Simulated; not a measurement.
# LuRh2In, HSE06: a self-consistent calculation at fixed positions

Program: an electronic-structure code (development build), plane waves with its own PAW datasets. The system is an isolated atom, molecule or cluster in a periodic box.

## Input

Lengths are in Å, energies in eV and positions fractional. Keys for the starting density, mixing and convergence are left out.

```yaml
crystal:
  lattice:
    - [10.951838, 0.0, 0.0]
    - [0.0, 9.754201, 0.0]
    - [0.0, 0.0, 9.920395]
  atoms:
    - { symbol: Lu, position: [0.490492042, 0.363294441, 0.585997893] }
    - { symbol: Rh, position: [0.447645776, 0.636705559, 0.642791754] }
    - { symbol: Rh, position: [0.323566412, 0.380504595, 0.357208246] }
    - { symbol: In, position: [0.676433588, 0.615265631, 0.555737381] }
kpoints:
  mp_grid: { grid: [1, 1, 1], shift: [0, 0, 0] }
magnetization:
  spin_polarized: false
scf:
  occupations: { method: fermi_dirac }
hamiltonian:
  pseudopotentials: { kind: paw }
  xc: hse06
basis:
  ecutwfc: 420
```

## Result

- Free energy: -33134.0910 eV per cell, -8283.5227 eV per atom (its zero depends on the PAW datasets)
- Valence electrons: 72
- k-points at the start of the run: 1
- Spin: not polarised

Electrons near each atom are the smooth valence density's integral over a sphere (radii in Å: Lu 1.40, Rh 1.40, In 1.40). The spheres may overlap, only waves up to 11 Å⁻¹ are summed, and the values aren't ionic charges.

| Atom | Electrons |
|---|---|
| Lu 1 | 22.69 |
| Rh 2 | 16.04 |
| Rh 3 | 15.92 |
| In 4 | 11.35 |

Long-wave Fourier components of the smooth valence density, as its integral over the cell times exp(-iG·r), in electrons:

| h k l | d, Å | Re | Im |
|---|---|---|---|
| 1 0 0 | 10.952 | -52.3 | -10.5 |
| 0 0 1 | 9.920 | -52.3 | 16.3 |
| 0 1 0 | 9.754 | -47.4 | -8.56 |
| 1 0 1 | 7.353 | 28.4 | -16.1 |
| 1 0 -1 | 7.353 | 48.0 | 23.1 |
| 1 1 0 | 7.284 | 20.0 | 14.1 |
| 1 -1 0 | 7.284 | 47.6 | -0.58 |
| 0 1 1 | 6.955 | 23.1 | -2.90 |
| 0 1 -1 | 6.955 | 45.7 | 16.6 |
| 1 1 1 | 5.871 | -2.29 | 9.95 |
| 1 1 -1 | 5.871 | -26.1 | -28.6 |
| 1 -1 1 | 5.871 | -32.7 | 10.3 |
| 1 -1 -1 | 5.871 | -37.8 | 0.35 |
| 2 0 0 | 5.476 | 18.0 | 15.0 |

This state isn't known to be the ground state.
